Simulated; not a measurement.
# InPrAg2, BLYP: a self-consistent calculation at fixed positions

Program: an electronic-structure code (development build), plane waves with its own PAW datasets. The cell is a slab in vacuum. It was generated, and needn't be a real material.

## Input

Lengths are in Å, energies in eV and positions fractional. Keys for the starting density, mixing and convergence are left out.

```yaml
crystal:
  lattice:
    - [4.920074, 0.0, 0.0]
    - [-0.001698, -6.959035, 0.0]
    - [0.0, 0.0, 17.57069524]
  atoms:
    - { symbol: In, position: [0.286857, 0.2735, 0.51623997] }
    - { symbol: Pr, position: [0.280557, 0.714378, 0.50842376] }
    - { symbol: Ag, position: [0.743303, 0.478323, 0.48376003] }
    - { symbol: Ag, position: [0.733806, 0.011036, 0.48795214] }
kpoints:
  mp_grid: { grid: [4, 3, 1], shift: [0.0, 0.5, 0.0] }
magnetization:
  spin_polarized: false
scf:
  occupations: { method: fermi_dirac }
  lower_state_search: "off"
hamiltonian:
  pseudopotentials: { kind: paw }
  xc: blyp
efield:
  axis: 3
  dipole_correction: true
basis:
  ecutwfc: 420
```

## Result

- Free energy: -27777.4621 eV per cell, -6944.3655 eV per atom (its zero depends on the PAW datasets)
- Energy extrapolated to zero smearing: -27777.1272 eV per cell
- Valence electrons: 64
- k-points at the start of the run: 7
- Spin: not polarised

Electrons near each atom are the smooth valence density's integral over a sphere (radii in Å: In 1.40, Pr 1.40, Ag 1.40). The spheres may overlap, only waves up to 11 Å⁻¹ are summed, and the values aren't ionic charges.

| Atom | Electrons |
|---|---|
| In 1 | 11.44 |
| Pr 2 | 10.41 |
| Ag 3 | 18.08 |
| Ag 4 | 17.98 |

Long-wave Fourier components of the smooth valence density, as its integral over the cell times exp(-iG·r), in electrons:

| h k l | d, Å | Re | Im |
|---|---|---|---|
| 0 0 1 | 17.571 | -62.6 | -1.40 |
| 0 0 2 | 8.785 | 58.7 | 2.75 |
| 0 1 0 | 6.959 | -3.97 | -4.77 |
| 0 1 1 | 6.470 | 4.15 | 4.81 |
| 0 1 -1 | 6.470 | 3.50 | 4.51 |
| 0 0 3 | 5.857 | -53.1 | -3.98 |
| 0 1 2 | 5.455 | -4.04 | -4.66 |
| 0 1 -2 | 5.455 | -2.82 | -4.09 |
| 1 0 0 | 4.920 | -6.41 | 13.6 |
| 1 0 1 | 4.738 | 10.6 | -13.5 |
| 1 0 -1 | 4.738 | 2.02 | -13.3 |
| 0 1 3 | 4.481 | 3.67 | 4.39 |
| 0 1 -3 | 4.481 | 2.05 | 3.58 |
| 0 0 4 | 4.393 | 46.5 | 5.03 |

This state isn't known to be the ground state.
